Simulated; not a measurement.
# Co4N8C4, PBE: a self-consistent calculation at fixed positions

Program: an electronic-structure code (development build), plane waves with its own PAW datasets. The cell is a slab in vacuum. It was generated, and needn't be a real material.

## Input

Lengths are in Å, energies in eV and positions fractional. Keys for the starting density, mixing and convergence are left out.

```yaml
crystal:
  lattice:
    - [3.31159, 0.0, 0.0]
    - [0.043918, -9.706247, 0.0]
    - [0.0, 0.0, 21.93582418]
  atoms:
    - { symbol: Co, position: [0.28273, 0.51444, 0.44033984], spin: 3.0 }
    - { symbol: Co, position: [0.760013, 0.522066, 0.5640173], spin: 3.0 }
    - { symbol: Co, position: [0.235113, 0.018574, 0.43705809], spin: 3.0 }
    - { symbol: Co, position: [0.746228, 0.022607, 0.56646622], spin: 3.0 }
    - { symbol: "N", position: [0.753301, 0.399359, 0.39262012], spin: 0.0 }
    - { symbol: "N", position: [0.285134, 0.4156, 0.52497055], spin: 0.0 }
    - { symbol: "N", position: [0.749301, 0.892813, 0.4827194], spin: 0.0 }
    - { symbol: "N", position: [0.21786, 0.925247, 0.61250601], spin: 0.0 }
    - { symbol: "N", position: [0.755798, 0.118236, 0.38845448], spin: 0.0 }
    - { symbol: "N", position: [0.255818, 0.146575, 0.52125024], spin: 0.0 }
    - { symbol: "N", position: [0.748492, 0.639046, 0.46927101], spin: 0.0 }
    - { symbol: "N", position: [0.260408, 0.662606, 0.60953367], spin: 0.0 }
    - { symbol: C, position: [0.738601, 0.263298, 0.38749399], spin: 0.0 }
    - { symbol: C, position: [0.238076, 0.273751, 0.51233921], spin: 0.0 }
    - { symbol: C, position: [0.767946, 0.767704, 0.47573387], spin: 0.0 }
    - { symbol: C, position: [0.246932, 0.794348, 0.60756012], spin: 0.0 }
kpoints:
  mp_grid: { grid: [5, 2, 1], shift: [0.5, 0.5, 0.0] }
magnetization:
  spin_polarized: true
scf:
  occupations: { method: cold, width: 0.0556 }
hamiltonian:
  pseudopotentials: { kind: paw }
  xc: pbe
efield:
  axis: 3
  dipole_correction: true
basis:
  ecutwfc: 420
```

## Result

- Free energy: -24569.5788 eV per cell, -1535.5987 eV per atom (its zero depends on the PAW datasets)
- Energy extrapolated to zero smearing: -24569.5788 eV per cell
- Valence electrons: 124
- k-points at the start of the run: 5
- Spin: collinear
- Total spin moment of the cell: about 0.0 μB

Electrons near each atom are the smooth valence density's integral over a sphere (radii in Å: Co 1.39, N 1.02, C 1.06). The spheres may overlap, only waves up to 11 Å⁻¹ are summed, and the values aren't ionic charges. The spin moments are the program's own, from other spheres that don't overlap.

| Atom | Electrons | Spin moment, μB |
|---|---|---|
| Co 1 | 16.26 | 2.23 |
| Co 2 | 16.04 | 2.24 |
| Co 3 | 16.07 | -2.26 |
| Co 4 | 16.12 | -2.21 |
| N 5 | 5.02 | 0.00 |
| N 6 | 5.01 | 0.05 |
| N 7 | 5.31 | -0.02 |
| N 8 | 5.17 | -0.03 |
| N 9 | 4.90 | -0.04 |
| N 10 | 5.23 | 0.01 |
| N 11 | 5.26 | 0.03 |
| N 12 | 5.09 | 0.00 |
| C 13 | 4.37 | 0.01 |
| C 14 | 4.60 | -0.01 |
| C 15 | 5.12 | 0.00 |
| C 16 | 4.88 | 0.00 |

Long-wave Fourier components of the smooth valence density, as the integral over the cell of the density times exp(-iG·r), in electrons:

| h k l | d, Å | Re | Im |
|---|---|---|---|
| 0 0 1 | 21.936 | -111 | 0.39 |
| 0 0 2 | 10.968 | 77.0 | -0.48 |
| 0 1 0 | 9.706 | 1.42 | 0.06 |
| 0 1 1 | 8.876 | -10.7 | 1.83 |
| 0 1 -1 | 8.876 | 9.40 | -2.03 |
| 0 0 3 | 7.312 | -34.4 | 0.04 |
| 0 1 2 | 7.269 | 12.6 | -2.66 |
| 0 1 -2 | 7.269 | -15.1 | 2.98 |
| 0 1 3 | 5.840 | -5.73 | 2.07 |
| 0 1 -3 | 5.840 | 12.0 | -2.36 |
| 0 0 4 | 5.484 | -3.23 | 0.97 |
| 0 2 0 | 4.853 | 49.4 | -11.6 |
| 0 1 4 | 4.775 | -6.48 | -0.48 |
| 0 1 -4 | 4.775 | -1.37 | 0.46 |

This state isn't known to be the ground state.
